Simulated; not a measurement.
# ZrSnPd2, r2SCAN: a self-consistent calculation at fixed positions

Program: an electronic-structure code (development build), plane waves with its own PAW datasets. The cell is a known structure type with other elements put in, at an estimated volume. It was generated, and needn't be a real material.

## Input

Lengths are in Å, energies in eV and positions fractional. Keys for the starting density, mixing and convergence are left out.

```yaml
crystal:
  lattice:
    - [0.0, 3.252857, 3.252857]
    - [3.252857, 0.0, 3.252857]
    - [3.252857, 3.252857, 0.0]
  atoms:
    - { symbol: Zr, position: [0.5, 0.5, 0.5] }
    - { symbol: Sn, position: [0.0, 0.0, 0.0] }
    - { symbol: Pd, position: [0.25, 0.25, 0.25] }
    - { symbol: Pd, position: [0.75, 0.75, 0.75] }
kpoints:
  mp_grid: { grid: [5, 5, 5], shift: [0.0, 0.0, 0.0] }
magnetization:
  spin_polarized: false
scf:
  occupations: { method: gaussian, width: 0.0366 }
  lower_state_search: "off"
hamiltonian:
  pseudopotentials: { kind: paw }
  xc: r2scan
basis:
  ecutwfc: 500
```

## Result

- Free energy: -24208.1677 eV per cell, -6052.0419 eV per atom (its zero depends on the PAW datasets)
- Energy extrapolated to zero smearing: -24208.1667 eV per cell
- Valence electrons: 62
- k-points at the start of the run: 10
- Spin: not polarised

Electrons near each atom are the smooth valence density's integral over a sphere (radii in Å: Zr 1.40, Sn 1.40, Pd 1.40). The spheres may overlap, only waves up to 11 Å⁻¹ are summed, and the values aren't ionic charges.

| Atom | Electrons |
|---|---|
| Zr 1 | 10.03 |
| Sn 2 | 12.41 |
| Pd 3 | 17.53 |
| Pd 4 | 17.53 |

Long-wave Fourier components of the smooth valence density, as its integral over the cell times exp(-iG·r), in electrons:

| h k l | d, Å | Re | Im |
|---|---|---|---|
| 0 0 1 | 3.756 | 2.30 | 0.00 |
| 0 1 0 | 3.756 | 2.30 | 0.00 |
| 1 0 0 | 3.756 | 2.30 | 0.00 |
| 1 1 1 | 3.756 | 2.30 | 0.00 |
| 0 1 1 | 3.253 | -9.72 | 0.00 |
| 1 0 1 | 3.253 | -9.72 | 0.00 |
| 1 1 0 | 3.253 | -9.72 | 0.00 |
| 0 1 -1 | 2.300 | 28.1 | 0.00 |
| 1 0 -1 | 2.300 | 28.1 | 0.00 |
| 1 1 2 | 2.300 | 28.1 | 0.00 |
| 1 2 1 | 2.300 | 28.1 | 0.00 |
| 1 -1 0 | 2.300 | 28.1 | 0.00 |
| 2 1 1 | 2.300 | 28.1 | 0.00 |
| 0 1 2 | 1.962 | 2.07 | 0.00 |

This state isn't known to be the ground state.
